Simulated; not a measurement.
# Sc10Pb6, PBE: a self-consistent calculation at fixed positions

Program: an electronic-structure code (development build), plane waves with its own PAW datasets. The cell is strained, with displaced atoms. It was generated, and needn't be a real material.

## Input

Lengths are in Å, energies in eV and positions fractional. Keys for the starting density, mixing and convergence are left out.

```yaml
crystal:
  lattice:
    - [8.466713, 0.032354, 0.02111]
    - [-4.205338, 7.351059, 0.009834]
    - [0.015353, 0.017123, 6.168313]
  atoms:
    - { symbol: Sc, position: [0.343925, 0.655407, 0.958776] }
    - { symbol: Sc, position: [0.680202, 0.352896, 0.50047] }
    - { symbol: Sc, position: [0.665773, 0.322486, 0.989333] }
    - { symbol: Sc, position: [0.330568, 0.705455, 0.536067] }
    - { symbol: Pb, position: [0.618731, 0.005608, 0.267622] }
    - { symbol: Pb, position: [0.59437, 0.60122, 0.75398] }
    - { symbol: Pb, position: [0.00548, 0.598996, 0.287196] }
    - { symbol: Pb, position: [0.366937, 0.007268, 0.773313] }
    - { symbol: Pb, position: [0.389714, 0.388056, 0.24464] }
    - { symbol: Pb, position: [0.999595, 0.413895, 0.771081] }
    - { symbol: Sc, position: [0.244184, 0.014953, 0.203029] }
    - { symbol: Sc, position: [0.252363, 0.243953, 0.742778] }
    - { symbol: Sc, position: [0.975821, 0.220197, 0.238919] }
    - { symbol: Sc, position: [0.768434, 0.007346, 0.725188] }
    - { symbol: Sc, position: [0.749911, 0.739443, 0.261353] }
    - { symbol: Sc, position: [0.9973, 0.779447, 0.731688] }
kpoints:
  mp_grid: { grid: [3, 3, 3], shift: [0.5, 0.5, 0.5] }
magnetization:
  spin_polarized: false
scf:
  occupations: { method: fermi_dirac, width: 0.035 }
  lower_state_search: "off"
hamiltonian:
  pseudopotentials: { kind: paw }
  xc: pbe
basis:
  ecutwfc: 420
```

## Result

- Free energy: -92801.5881 eV per cell, -5800.0993 eV per atom (its zero depends on the PAW datasets)
- Energy extrapolated to zero smearing: -92801.5655 eV per cell
- Valence electrons: 194
- k-points at the start of the run: 14
- Spin: not polarised

Electrons near each atom are the smooth valence density's integral over a sphere (radii in Å: Sc 1.40, Pb 1.40). The spheres may overlap, only waves up to 11 Å⁻¹ are summed, and the values aren't ionic charges.

| Atom | Electrons |
|---|---|
| Sc 1 | 9.65 |
| Sc 2 | 9.59 |
| Sc 3 | 9.57 |
| Sc 4 | 9.63 |
| Pb 5 | 12.33 |
| Pb 6 | 12.36 |
| Pb 7 | 12.29 |
| Pb 8 | 12.42 |
| Pb 9 | 12.29 |
| Pb 10 | 12.31 |
| Sc 11 | 9.46 |
| Sc 12 | 9.51 |
| Sc 13 | 9.46 |
| Sc 14 | 9.39 |
| Sc 15 | 9.41 |
| Sc 16 | 9.47 |

Long-wave Fourier components of the smooth valence density, as its integral over the cell times exp(-iG·r), in electrons:

| h k l | d, Å | Re | Im |
|---|---|---|---|
| 0 1 0 | 7.367 | -10.9 | -1.30 |
| 1 0 0 | 7.365 | -10.9 | 0.03 |
| 1 -1 0 | 7.317 | -10.2 | -3.34 |
| 0 0 1 | 6.168 | -0.41 | 5.63 |
| 1 0 1 | 4.745 | 3.11 | -7.43 |
| 0 1 1 | 4.742 | -3.97 | -8.21 |
| 1 -1 1 | 4.720 | 3.13 | -0.49 |
| 0 1 -1 | 4.717 | 5.68 | -4.19 |
| 1 0 -1 | 4.713 | -9.93 | -4.30 |
| 1 -1 -1 | 4.712 | 1.82 | 0.85 |
| 1 1 0 | 4.262 | -4.86 | -2.03 |
| 1 -2 0 | 4.234 | -3.56 | 0.54 |
| 2 -1 0 | 4.233 | -17.0 | -1.29 |
| 0 2 0 | 3.683 | 0.14 | -3.29 |

This state isn't known to be the ground state.
